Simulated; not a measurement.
# Si4Sb8, PBE: a self-consistent calculation at fixed positions

Program: an electronic-structure code (development build), plane waves with its own PAW datasets. The cell is a known structure type with other elements put in, at an estimated volume. It was generated, and needn't be a real material.

## Input

Lengths are in Å, energies in eV and positions fractional. Keys for the starting density, mixing and convergence are left out.

```yaml
crystal:
  lattice:
    - [6.559904, 0.0, 0.0]
    - [0.0, 6.559904, 0.0]
    - [0.0, 0.0, 6.559904]
  atoms:
    - { symbol: Si, position: [0.0, 0.0, 0.0] }
    - { symbol: Si, position: [0.5, 0.0, 0.5] }
    - { symbol: Si, position: [0.5, 0.5, 0.0] }
    - { symbol: Si, position: [0.0, 0.5, 0.5] }
    - { symbol: Sb, position: [0.3842, 0.3842, 0.3842] }
    - { symbol: Sb, position: [0.1158, 0.6158, 0.8842] }
    - { symbol: Sb, position: [0.8842, 0.1158, 0.6158] }
    - { symbol: Sb, position: [0.6158, 0.8842, 0.1158] }
    - { symbol: Sb, position: [0.6158, 0.6158, 0.6158] }
    - { symbol: Sb, position: [0.8842, 0.3842, 0.1158] }
    - { symbol: Sb, position: [0.1158, 0.8842, 0.3842] }
    - { symbol: Sb, position: [0.3842, 0.1158, 0.8842] }
kpoints:
  mp_grid: { grid: [3, 3, 3], shift: [0.5, 0.5, 0.5] }
magnetization:
  spin_polarized: false
scf:
  occupations: { method: fermi_dirac, width: 0.0701 }
  lower_state_search: "off"
hamiltonian:
  pseudopotentials: { kind: paw }
  xc: pbe
basis:
  ecutwfc: 420
```

## Result

- Free energy: -54415.2452 eV per cell, -4534.6038 eV per atom (its zero depends on the PAW datasets)
- Energy extrapolated to zero smearing: -54415.1928 eV per cell
- Valence electrons: 136
- k-points at the start of the run: 4
- Spin: not polarised

Electrons near each atom are the smooth valence density's integral over a sphere (radii in Å: Si 1.40, Sb 1.40). The spheres may overlap, only waves up to 11 Å⁻¹ are summed, and the values aren't ionic charges.

| Atom | Electrons |
|---|---|
| Si 1 | 3.26 |
| Si 2 | 3.26 |
| Si 3 | 3.26 |
| Si 4 | 3.26 |
| Sb 5 | 13.22 |
| Sb 6 | 13.22 |
| Sb 7 | 13.22 |
| Sb 8 | 13.22 |
| Sb 9 | 13.22 |
| Sb 10 | 13.22 |
| Sb 11 | 13.22 |
| Sb 12 | 13.22 |

Long-wave Fourier components of the smooth valence density, as its integral over the cell times exp(-iG·r), in electrons:

| h k l | d, Å | Re | Im |
|---|---|---|---|
| 1 1 1 | 3.787 | -27.8 | 0.00 |
| 1 1 -1 | 3.787 | -27.8 | 0.00 |
| 1 -1 1 | 3.787 | -27.8 | 0.00 |
| 1 -1 -1 | 3.787 | -27.8 | 0.00 |
| 0 0 2 | 3.280 | 14.1 | 0.00 |
| 0 2 0 | 3.280 | 14.1 | 0.00 |
| 2 0 0 | 3.280 | 14.1 | 0.00 |
| 0 2 1 | 2.934 | 46.0 | 0.00 |
| 0 2 -1 | 2.934 | -46.0 | 0.00 |
| 1 0 2 | 2.934 | 46.0 | 0.00 |
| 1 0 -2 | 2.934 | -46.0 | 0.00 |
| 2 1 0 | 2.934 | 46.0 | 0.00 |
| 2 -1 0 | 2.934 | -46.0 | 0.00 |
| 1 1 2 | 2.678 | -31.7 | 0.00 |

This state isn't known to be the ground state.
